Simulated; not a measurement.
# F2Al2S2, a composed functional: a self-consistent calculation at fixed positions

Program: an electronic-structure code (development build), plane waves with its own PAW datasets. The cell is a known structure type with other elements put in, at an estimated volume. It was generated, and needn't be a real material.

## Input

Lengths are in Å, energies in eV and positions fractional. Keys for the starting density, mixing and convergence are left out.

```yaml
crystal:
  lattice:
    - [3.638462, 0.0, 0.0]
    - [0.0, 3.638462, 0.0]
    - [0.0, 0.0, 6.277288]
  atoms:
    - { symbol: F, position: [0.75, 0.25, 0.0] }
    - { symbol: F, position: [0.25, 0.75, 0.0] }
    - { symbol: Al, position: [0.25, 0.25, 0.2305] }
    - { symbol: Al, position: [0.75, 0.75, 0.7695] }
    - { symbol: S, position: [0.25, 0.25, 0.648] }
    - { symbol: S, position: [0.75, 0.75, 0.352] }
kpoints:
  mp_grid: { grid: [5, 5, 3], shift: [0.0, 0.0, 0.5] }
magnetization:
  spin_polarized: false
scf:
  occupations: { method: fermi_dirac }
  lower_state_search: "off"
hamiltonian:
  pseudopotentials: { kind: paw }
  xc: { exchange: r2scan, correlation: pbesol }
basis:
  ecutwfc: 500
```

## Result

- Free energy: -4527.9248 eV per cell, -754.6541 eV per atom (its zero depends on the PAW datasets)
- Energy extrapolated to zero smearing: -4527.9247 eV per cell
- Valence electrons: 32
- k-points at the start of the run: 12
- Spin: not polarised

Electrons near each atom are the smooth valence density's integral over a sphere (radii in Å: F 0.96, Al 1.40, S 1.32). The spheres may overlap, only waves up to 11 Å⁻¹ are summed, and the values aren't ionic charges.

| Atom | Electrons |
|---|---|
| F 1 | 6.75 |
| F 2 | 6.75 |
| Al 3 | 1.57 |
| Al 4 | 1.57 |
| S 5 | 5.40 |
| S 6 | 5.40 |

Long-wave Fourier components of the smooth valence density, as its integral over the cell times exp(-iG·r), in electrons:

| h k l | d, Å | Re | Im |
|---|---|---|---|
| 0 0 1 | 6.277 | 7.58 | 0.00 |
| 0 1 1 | 3.148 | 3.86 | 0.00 |
| 0 1 -1 | 3.148 | -3.86 | 0.00 |
| 1 0 1 | 3.148 | 3.86 | 0.00 |
| 1 0 -1 | 3.148 | -3.86 | 0.00 |
| 0 0 2 | 3.139 | 8.63 | 0.00 |
| 1 1 0 | 2.573 | 6.09 | 0.00 |
| 1 -1 0 | 2.573 | -6.09 | 0.00 |
| 1 1 1 | 2.381 | 11.5 | 0.00 |
| 1 1 -1 | 2.381 | 11.5 | 0.00 |
| 1 -1 1 | 2.381 | -11.5 | 0.00 |
| 1 -1 -1 | 2.381 | -11.5 | 0.00 |
| 0 1 2 | 2.377 | -2.77 | 0.00 |
| 0 1 -2 | 2.377 | 2.77 | 0.00 |

This state isn't known to be the ground state.
